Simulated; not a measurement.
# Au4Be2, r2SCAN: a self-consistent calculation at fixed positions

Program: an electronic-structure code (development build), plane waves with its own PAW datasets. The cell is a slab in vacuum. It was generated, and needn't be a real material.

## Input

Lengths are in Å, energies in eV and positions fractional. Keys for the starting density, mixing and convergence are left out.

```yaml
crystal:
  lattice:
    - [7.304457, 0.0, 0.0]
    - [-0.001791, 6.458456, 0.0]
    - [0.0, 0.0, 11.650208]
  atoms:
    - { symbol: Au, position: [0.994713, 0.254829, 0.089019] }
    - { symbol: Au, position: [0.491662, 0.245914, 0.075354] }
    - { symbol: Be, position: [0.249037, 0.588056, 0.086077] }
    - { symbol: Be, position: [0.750344, 0.921303, 0.080012] }
    - { symbol: Au, position: [0.747994, 0.575958, 0.083668] }
    - { symbol: Au, position: [0.243448, 0.915266, 0.089594] }
kpoints:
  mp_grid: { grid: [3, 3, 1], shift: [0.0, 0.0, 0.0] }
magnetization:
  spin_polarized: false
scf:
  occupations: { method: fermi_dirac }
  lower_state_search: "off"
hamiltonian:
  pseudopotentials: { kind: paw }
  xc: r2scan
basis:
  ecutwfc: 500
```

## Result

- Free energy: -52834.0086 eV per cell, -8805.6681 eV per atom (its zero depends on the PAW datasets)
- Energy extrapolated to zero smearing: -52833.9701 eV per cell
- Valence electrons: 80
- k-points at the start of the run: 5
- Spin: not polarised

Electrons near each atom are the smooth valence density's integral over a sphere (radii in Å: Au 1.40, Be 1.31). The spheres may overlap, only waves up to 11 Å⁻¹ are summed, and the values aren't ionic charges.

| Atom | Electrons |
|---|---|
| Au 1 | 17.71 |
| Au 2 | 17.69 |
| Be 3 | 1.49 |
| Be 4 | 1.32 |
| Au 5 | 17.78 |
| Au 6 | 17.81 |

Long-wave Fourier components of the smooth valence density, as its integral over the cell times exp(-iG·r), in electrons:

| h k l | d, Å | Re | Im |
|---|---|---|---|
| 0 0 1 | 11.650 | 66.4 | -38.9 |
| 1 0 0 | 7.304 | 0.52 | -0.32 |
| 0 1 0 | 6.458 | -0.50 | -16.1 |
| 1 0 1 | 6.189 | -0.96 | -1.48 |
| 1 0 -1 | 6.189 | 0.38 | 1.57 |
| 0 0 2 | 5.825 | 33.6 | -59.9 |
| 0 1 1 | 5.649 | -7.94 | -13.9 |
| 0 1 -1 | 5.649 | 6.62 | -13.6 |
| 1 -1 0 | 4.839 | -0.67 | -25.9 |
| 1 1 0 | 4.838 | 0.37 | -25.4 |
| 1 0 2 | 4.554 | -2.80 | -0.93 |
| 1 0 -2 | 4.554 | -1.31 | 2.57 |
| 1 -1 1 | 4.469 | -12.3 | -21.5 |
| 1 -1 -1 | 4.469 | 11.5 | -22.7 |

This state isn't known to be the ground state.
